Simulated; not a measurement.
# Se4Lu4PtS, a composed functional: a self-consistent calculation at fixed positions

Program: an electronic-structure code (development build), plane waves with its own PAW datasets. The cell is a stack of two films. It was generated, and needn't be a real material.

## Input

Lengths are in Å, energies in eV and positions fractional. Keys for the starting density, mixing and convergence are left out.

```yaml
crystal:
  lattice:
    - [3.786927, 0.017243, 0.005585]
    - [-1.908396, -3.277838, 0.001223]
    - [0.026514, -0.02201, 17.917044]
  atoms:
    - { symbol: Se, position: [0.02265, 0.911803, 0.157402] }
    - { symbol: Se, position: [0.788584, 0.298395, 0.363397] }
    - { symbol: Se, position: [0.447132, 0.545687, 0.547227] }
    - { symbol: Se, position: [0.107945, 0.935336, 0.770918] }
    - { symbol: Lu, position: [0.763262, 0.19311, 0.043727] }
    - { symbol: Lu, position: [0.460506, 0.549874, 0.254376] }
    - { symbol: Lu, position: [0.019527, 0.931968, 0.445524] }
    - { symbol: Lu, position: [0.673179, 0.300942, 0.657655] }
    - { symbol: Pt, position: [0.172143, 0.88258, 0.93613] }
    - { symbol: S, position: [0.473518, 0.539694, 0.892215] }
kpoints:
  mp_grid: { grid: [6, 6, 1], shift: [0.5, 0.5, 0.0] }
magnetization:
  spin_polarized: false
scf:
  occupations: { method: fermi_dirac }
  lower_state_search: "off"
hamiltonian:
  pseudopotentials: { kind: paw }
  xc: { exchange: slater, correlation: lyp }
basis:
  ecutwfc: 420
```

## Result

- Free energy: -91979.6740 eV per cell, -9197.9674 eV per atom (its zero depends on the PAW datasets)
- Energy extrapolated to zero smearing: -91979.5846 eV per cell
- Valence electrons: 188
- k-points at the start of the run: 18
- Spin: not polarised

Electrons near each atom are the smooth valence density's integral over a sphere (radii in Å: Se 1.40, Lu 1.40, Pt 1.40, S 1.32). The spheres may overlap, only waves up to 11 Å⁻¹ are summed, and the values aren't ionic charges.

| Atom | Electrons |
|---|---|
| Se 1 | 15.25 |
| Se 2 | 15.37 |
| Se 3 | 15.27 |
| Se 4 | 14.90 |
| Lu 5 | 22.91 |
| Lu 6 | 23.02 |
| Lu 7 | 23.21 |
| Lu 8 | 22.92 |
| Pt 9 | 17.28 |
| S 10 | 5.51 |

Long-wave Fourier components of the smooth valence density, as its integral over the cell times exp(-iG·r), in electrons:

| h k l | d, Å | Re | Im |
|---|---|---|---|
| 0 0 1 | 17.917 | -7.47 | -13.2 |
| 0 0 2 | 8.959 | 8.00 | -3.71 |
| 0 0 3 | 5.972 | 14.3 | -2.83 |
| 0 0 4 | 4.479 | 10.6 | 17.5 |
| 0 0 5 | 3.583 | 5.03 | -19.0 |
| 1 -1 0 | 3.290 | 13.8 | -26.9 |
| 0 1 0 | 3.269 | 11.6 | -9.48 |
| 1 0 0 | 3.264 | 8.41 | 15.1 |
| 1 -1 1 | 3.237 | 4.05 | -14.1 |
| 1 -1 -1 | 3.235 | -44.4 | 18.9 |
| 0 1 1 | 3.217 | 24.9 | 9.96 |
| 0 1 -1 | 3.215 | 13.8 | -6.65 |
| 1 0 1 | 3.213 | 14.3 | -6.18 |
| 1 0 -1 | 3.209 | 2.46 | -3.02 |

This state isn't known to be the ground state.
